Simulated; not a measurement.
# Se6Zr2, r2SCAN: a self-consistent calculation at fixed positions

Program: an electronic-structure code (development build), plane waves with its own PAW datasets. The cell matches entry 1538873 of the Crystallography Open Database, at 1.032 times its volume per atom.

## Input

Lengths are in Å, energies in eV and positions fractional. Keys for the starting density, mixing and convergence are left out.

```yaml
crystal:
  lattice:
    - [5.467818, 0.0, 0.0]
    - [0.0, 3.810291, 0.0]
    - [-1.246652, 0.0, 9.469281]
  atoms:
    - { symbol: Se, position: [0.888, 0.75, 0.169] }
    - { symbol: Se, position: [0.112, 0.25, 0.831] }
    - { symbol: Se, position: [0.455, 0.75, 0.175] }
    - { symbol: Se, position: [0.545, 0.25, 0.825] }
    - { symbol: Zr, position: [0.715, 0.25, 0.343] }
    - { symbol: Zr, position: [0.285, 0.75, 0.657] }
    - { symbol: Se, position: [0.764, 0.75, 0.553] }
    - { symbol: Se, position: [0.236, 0.25, 0.447] }
kpoints:
  mp_grid: { grid: [4, 5, 2], shift: [0.0, 0.0, 0.0] }
magnetization:
  spin_polarized: false
scf:
  occupations: { method: gaussian, width: 0.0129 }
  lower_state_search: "off"
hamiltonian:
  pseudopotentials: { kind: paw }
  xc: r2scan
basis:
  ecutwfc: 500
```

## Result

- Free energy: -41268.6487 eV per cell, -5158.5811 eV per atom (its zero depends on the PAW datasets)
- Energy extrapolated to zero smearing: -41268.6487 eV per cell
- Valence electrons: 120
- k-points at the start of the run: 18
- Spin: not polarised

Electrons near each atom are the smooth valence density's integral over a sphere (radii in Å: Se 1.40, Zr 1.40). The spheres may overlap, only waves up to 11 Å⁻¹ are summed, and the values aren't ionic charges.

| Atom | Electrons |
|---|---|
| Se 1 | 15.05 |
| Se 2 | 15.05 |
| Se 3 | 15.06 |
| Se 4 | 15.06 |
| Zr 5 | 9.89 |
| Zr 6 | 9.89 |
| Se 7 | 15.16 |
| Se 8 | 15.16 |

Long-wave Fourier components of the smooth valence density, as its integral over the cell times exp(-iG·r), in electrons:

| h k l | d, Å | Re | Im |
|---|---|---|---|
| 0 0 1 | 9.469 | -12.3 | 0.00 |
| 1 0 0 | 5.421 | -7.09 | 0.00 |
| 1 0 -1 | 4.994 | -16.0 | 0.00 |
| 0 0 2 | 4.735 | -15.3 | 0.00 |
| 1 0 1 | 4.460 | 11.3 | 0.00 |
| 1 0 -2 | 3.822 | -3.07 | 0.00 |
| 0 1 1 | 3.535 | 22.7 | 0.00 |
| 0 1 -1 | 3.535 | -22.7 | 0.00 |
| 1 0 2 | 3.356 | 16.8 | 0.00 |
| 0 0 3 | 3.156 | -44.3 | 0.00 |
| 1 1 0 | 3.117 | -18.8 | 0.00 |
| 1 -1 0 | 3.117 | 18.8 | 0.00 |
| 1 1 -1 | 3.029 | 12.9 | 0.00 |
| 1 -1 -1 | 3.029 | -12.9 | 0.00 |

This state isn't known to be the ground state.
